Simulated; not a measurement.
# La4Se8Cu4, PBE: a self-consistent calculation at fixed positions

Program: an electronic-structure code (development build), plane waves with its own PAW datasets. The cell is a crystal's, with a point defect. It was generated, and needn't be a real material.

## Input

Lengths are in Å, energies in eV and positions fractional. Keys for the starting density, mixing and convergence are left out.

```yaml
crystal:
  lattice:
    - [6.939165, 0.128949, 0.068579]
    - [0.142427, 7.892994, -0.061783]
    - [-1.031909, -0.078346, 7.196522]
  atoms:
    - { symbol: La, position: [0.807182, 0.064476, 0.181785] }
    - { symbol: La, position: [0.198762, 0.554688, 0.31371] }
    - { symbol: La, position: [0.196006, 0.942249, 0.813095] }
    - { symbol: La, position: [0.795496, 0.448972, 0.695267] }
    - { symbol: Se, position: [0.418366, 0.634447, 0.709751] }
    - { symbol: Se, position: [0.592507, 0.123563, 0.78852] }
    - { symbol: Se, position: [0.58241, 0.379146, 0.280305] }
    - { symbol: Se, position: [0.414075, 0.870908, 0.220561] }
    - { symbol: Cu, position: [0.406893, 0.162682, 0.415277] }
    - { symbol: Cu, position: [0.572373, 0.660218, 0.062172] }
    - { symbol: Cu, position: [0.601778, 0.859432, 0.56899] }
    - { symbol: Se, position: [0.411227, 0.371201, 0.92528] }
    - { symbol: Se, position: [0.094133, 0.225853, 0.489533] }
    - { symbol: Se, position: [0.92965, 0.733848, 0.002544] }
    - { symbol: Se, position: [0.917792, 0.772609, 0.491226] }
    - { symbol: Cu, position: [0.095383, 0.264426, 0.027903] }
kpoints:
  mp_grid: { grid: [3, 3, 3], shift: [0.0, 0.0, 0.5] }
magnetization:
  spin_polarized: false
scf:
  occupations: { method: fermi_dirac }
  lower_state_search: "off"
hamiltonian:
  pseudopotentials: { kind: paw }
  xc: pbe
basis:
  ecutwfc: 420
```

## Result

- Free energy: -95269.2066 eV per cell, -5954.3254 eV per atom (its zero depends on the PAW datasets)
- Energy extrapolated to zero smearing: -95269.1180 eV per cell
- Valence electrons: 248
- k-points at the start of the run: 14
- Spin: not polarised

Electrons near each atom are the smooth valence density's integral over a sphere (radii in Å: La 1.40, Se 1.40, Cu 1.40). The spheres may overlap, only waves up to 11 Å⁻¹ are summed, and the values aren't ionic charges.

| Atom | Electrons |
|---|---|
| La 1 | 8.16 |
| La 2 | 8.17 |
| La 3 | 8.15 |
| La 4 | 8.14 |
| Se 5 | 15.15 |
| Se 6 | 15.05 |
| Se 7 | 15.12 |
| Se 8 | 15.11 |
| Cu 9 | 18.45 |
| Cu 10 | 18.43 |
| Cu 11 | 18.42 |
| Se 12 | 15.02 |
| Se 13 | 15.11 |
| Se 14 | 15.10 |
| Se 15 | 15.13 |
| Cu 16 | 18.37 |

Long-wave Fourier components of the smooth valence density, as the integral over the cell of the density times exp(-iG·r), in electrons:

| h k l | d, Å | Re | Im |
|---|---|---|---|
| 0 1 0 | 7.888 | 2.07 | 1.08 |
| 0 0 1 | 7.206 | 1.35 | -7.06 |
| 1 0 0 | 6.876 | -44.0 | -3.22 |
| 0 1 -1 | 5.364 | -16.0 | -0.10 |
| 1 0 -1 | 5.338 | 10.1 | -0.13 |
| 0 1 1 | 5.277 | -29.2 | 0.82 |
| 1 1 0 | 5.273 | -25.7 | -2.89 |
| 1 -1 0 | 5.098 | 29.4 | 7.82 |
| 1 0 1 | 4.676 | -2.00 | -3.59 |
| 1 1 -1 | 4.502 | 27.4 | -10.4 |
| 1 -1 -1 | 4.344 | 21.3 | 9.74 |
| 1 1 1 | 4.045 | 13.8 | -3.79 |
| 1 -1 1 | 4.001 | 8.51 | 2.74 |
| 0 2 0 | 3.944 | -54.6 | -0.91 |

This state isn't known to be the ground state.
